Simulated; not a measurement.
# Gd2Se2, r2SCAN: a self-consistent calculation at fixed positions

Program: an electronic-structure code (development build), plane waves with its own PAW datasets. The cell is disordered. It was generated, and needn't be a real material.

## Input

Lengths are in Å, energies in eV and positions fractional. Keys for the starting density, mixing and convergence are left out.

```yaml
crystal:
  lattice:
    - [4.695373, -0.054094, 0.564034]
    - [-0.85604, 4.382923, -0.289476]
    - [-0.179304, 0.337634, 4.732388]
  atoms:
    - { symbol: Gd, position: [0.248303, 0.847704, 0.823069] }
    - { symbol: Gd, position: [0.706514, 0.450369, 0.52997] }
    - { symbol: Se, position: [0.184144, 0.208059, 0.304444] }
    - { symbol: Se, position: [0.737668, 0.964047, 0.136534] }
kpoints:
  mp_grid: { grid: [4, 4, 4], shift: [0.5, 0.5, 0.5] }
magnetization:
  spin_polarized: false
scf:
  occupations: { method: fermi_dirac }
  lower_state_search: standard
hamiltonian:
  pseudopotentials: { kind: paw }
  xc: r2scan
basis:
  ecutwfc: 500
```

## Result

- Free energy: -29636.1927 eV per cell, -7409.0482 eV per atom (its zero depends on the PAW datasets)
- Energy extrapolated to zero smearing: -29636.1234 eV per cell
- Valence electrons: 68
- k-points at the start of the run: 32
- Spin: not polarised

Electrons near each atom are the smooth valence density's integral over a sphere (radii in Å: Gd 1.40, Se 1.40). The spheres may overlap, only waves up to 11 Å⁻¹ are summed, and the values aren't ionic charges.

| Atom | Electrons |
|---|---|
| Gd 1 | 15.99 |
| Gd 2 | 16.01 |
| Se 3 | 15.34 |
| Se 4 | 15.33 |

Long-wave Fourier components of the smooth valence density, as its integral over the cell times exp(-iG·r), in electrons:

| h k l | d, Å | Re | Im |
|---|---|---|---|
| 0 0 1 | 4.730 | -3.27 | -7.87 |
| 1 0 0 | 4.608 | 0.71 | 0.53 |
| 0 1 0 | 4.375 | 11.3 | -2.90 |
| 1 -1 0 | 3.570 | 3.56 | -5.32 |
| 1 0 1 | 3.451 | 8.05 | -9.10 |
| 0 1 1 | 3.261 | 3.73 | 5.64 |
| 1 0 -1 | 3.169 | -5.89 | -0.48 |
| 0 1 -1 | 3.165 | 35.3 | 20.1 |
| 1 -1 1 | 2.908 | 11.0 | -4.82 |
| 1 1 0 | 2.884 | 2.50 | -10.8 |
| 1 -1 -1 | 2.795 | -22.0 | 31.6 |
| 1 1 1 | 2.546 | 6.37 | 30.2 |
| 1 1 -1 | 2.386 | -7.71 | -3.48 |
| 0 0 2 | 2.365 | -5.54 | 0.28 |

This state isn't known to be the ground state.
